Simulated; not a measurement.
# LuNaS2, a composed functional: a self-consistent calculation at fixed positions

Program: an electronic-structure code (development build), plane waves with its own PAW datasets. The cell is a known structure type with other elements put in, at an estimated volume. It was generated, and needn't be a real material.

## Input

Lengths are in Å, energies in eV and positions fractional. Keys for the starting density, mixing and convergence are left out.

```yaml
crystal:
  lattice:
    - [3.685612, 0.0, 0.0]
    - [-1.842806, 3.191839, 0.0]
    - [-1.842806, 1.063946, 6.804085]
  atoms:
    - { symbol: Lu, position: [0.5, 0.5, 0.5] }
    - { symbol: Na, position: [0.0, 0.0, 0.0] }
    - { symbol: S, position: [0.23369, 0.76631, 0.70107] }
    - { symbol: S, position: [0.76631, 0.23369, 0.29893] }
kpoints:
  mp_grid: { grid: [3, 3, 2], shift: [0, 0, 0] }
magnetization:
  spin_polarized: false
scf:
  occupations: { method: fermi_dirac }
hamiltonian:
  pseudopotentials: { kind: paw }
  xc:
    exchange: pbe
    correlation: pbe
    exx: [{ coeff: 0.163, omega: 0.567 }, { coeff: 0.066 }]
basis:
  ecutwfc: 420
```

## Result

The hybrid ran on the mesh above. Its free energy and density were then corrected to a 6×6×3 mesh, by adding the change that a PBE run showed between the two meshes.

- Free energy: -18029.9337 eV per cell, -4507.4834 eV per atom (its zero depends on the PAW datasets)
- Valence electrons: 46
- k-points at the start of the run: 8
- Spin: not polarised

Electrons near each atom are the smooth valence density's integral over a sphere (radii in Å: Lu 1.40, Na 1.40, S 1.32). The spheres may overlap, only waves up to 11 Å⁻¹ are summed, and the values aren't ionic charges.

| Atom | Electrons |
|---|---|
| Lu 1 | 23.19 |
| Na 2 | 8.23 |
| S 3 | 5.59 |
| S 4 | 5.59 |

Long-wave Fourier components of the smooth valence density, as its integral over the cell times exp(-iG·r), in electrons:

| h k l | d, Å | Re | Im |
|---|---|---|---|
| 0 0 1 | 6.804 | -17.7 | 0.00 |
| 0 0 2 | 3.402 | 20.0 | 0.00 |
| 1 0 0 | 3.154 | -10.3 | 0.00 |
| 1 -1 -1 | 3.154 | -10.3 | 0.00 |
| 0 1 0 | 3.154 | -10.3 | 0.00 |
| 0 1 1 | 3.046 | 18.6 | 0.00 |
| 1 0 -1 | 3.046 | 18.6 | 0.00 |
| 1 -1 0 | 3.046 | 18.6 | 0.00 |
| 1 0 1 | 2.706 | 26.6 | 0.00 |
| 0 1 -1 | 2.706 | 26.6 | 0.00 |
| 1 -1 -2 | 2.706 | 26.6 | 0.00 |
| 0 1 2 | 2.514 | -7.35 | 0.00 |
| 1 0 -2 | 2.514 | -7.35 | 0.00 |
| 1 -1 1 | 2.514 | -7.35 | 0.00 |

This state isn't known to be the ground state.
